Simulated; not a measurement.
# Tl2Se4Al2, PBE: a self-consistent calculation at fixed positions

Program: an electronic-structure code (development build), plane waves with its own PAW datasets. The cell is disordered. It was generated, and needn't be a real material.

## Input

Lengths are in Å, energies in eV and positions fractional. Keys for the starting density, mixing and convergence are left out.

```yaml
crystal:
  lattice:
    - [6.474097, -0.654409, -0.083385]
    - [0.936828, 5.332085, -1.201991]
    - [0.149827, -0.734906, 6.354717]
  atoms:
    - { symbol: Tl, position: [0.890117, 0.010874, 0.032921] }
    - { symbol: Tl, position: [0.134547, 0.436737, 0.852993] }
    - { symbol: Se, position: [0.790566, 0.97755, 0.548146] }
    - { symbol: Se, position: [0.283744, 0.768968, 0.375054] }
    - { symbol: Se, position: [0.455504, 0.226747, 0.316511] }
    - { symbol: Se, position: [0.699592, 0.532018, 0.676106] }
    - { symbol: Al, position: [0.690855, 0.568656, 0.147283] }
    - { symbol: Al, position: [0.355068, 0.923455, 0.863708] }
kpoints:
  mp_grid: { grid: [3, 4, 3], shift: [0.0, 0.5, 0.5] }
magnetization:
  spin_polarized: false
scf:
  occupations: { method: fermi_dirac }
  lower_state_search: "off"
hamiltonian:
  pseudopotentials: { kind: paw }
  xc: pbe
basis:
  ecutwfc: 420
```

## Result

- Free energy: -45838.3447 eV per cell, -5729.7931 eV per atom (its zero depends on the PAW datasets)
- Energy extrapolated to zero smearing: -45838.2710 eV per cell
- Valence electrons: 96
- k-points at the start of the run: 18
- Spin: not polarised

Electrons near each atom are the smooth valence density's integral over a sphere (radii in Å: Tl 1.40, Se 1.40, Al 1.40). The spheres may overlap, only waves up to 11 Å⁻¹ are summed, and the values aren't ionic charges.

| Atom | Electrons |
|---|---|
| Tl 1 | 11.24 |
| Tl 2 | 11.19 |
| Se 3 | 14.74 |
| Se 4 | 14.71 |
| Se 5 | 14.72 |
| Se 6 | 14.77 |
| Al 7 | 1.65 |
| Al 8 | 1.64 |

Long-wave Fourier components of the smooth valence density, as its integral over the cell times exp(-iG·r), in electrons:

| h k l | d, Å | Re | Im |
|---|---|---|---|
| 1 0 0 | 6.482 | -3.95 | 8.69 |
| 0 0 1 | 6.051 | -16.6 | 0.15 |
| 0 1 0 | 5.231 | 4.59 | 1.62 |
| 0 1 -1 | 4.803 | -1.79 | 8.69 |
| 1 0 1 | 4.535 | -2.86 | 8.69 |
| 1 0 -1 | 4.320 | 34.4 | -19.4 |
| 1 1 0 | 4.253 | 8.82 | 14.5 |
| 1 1 -1 | 3.935 | -19.2 | 7.62 |
| 1 -1 0 | 3.910 | 3.52 | 2.52 |
| 1 -1 1 | 3.787 | -4.61 | 17.4 |
| 0 1 1 | 3.443 | -7.01 | -24.0 |
| 2 0 0 | 3.241 | -19.9 | 9.60 |
| 1 1 1 | 3.153 | 6.14 | -10.0 |
| 0 1 -2 | 3.089 | 20.6 | 10.9 |

This state isn't known to be the ground state.
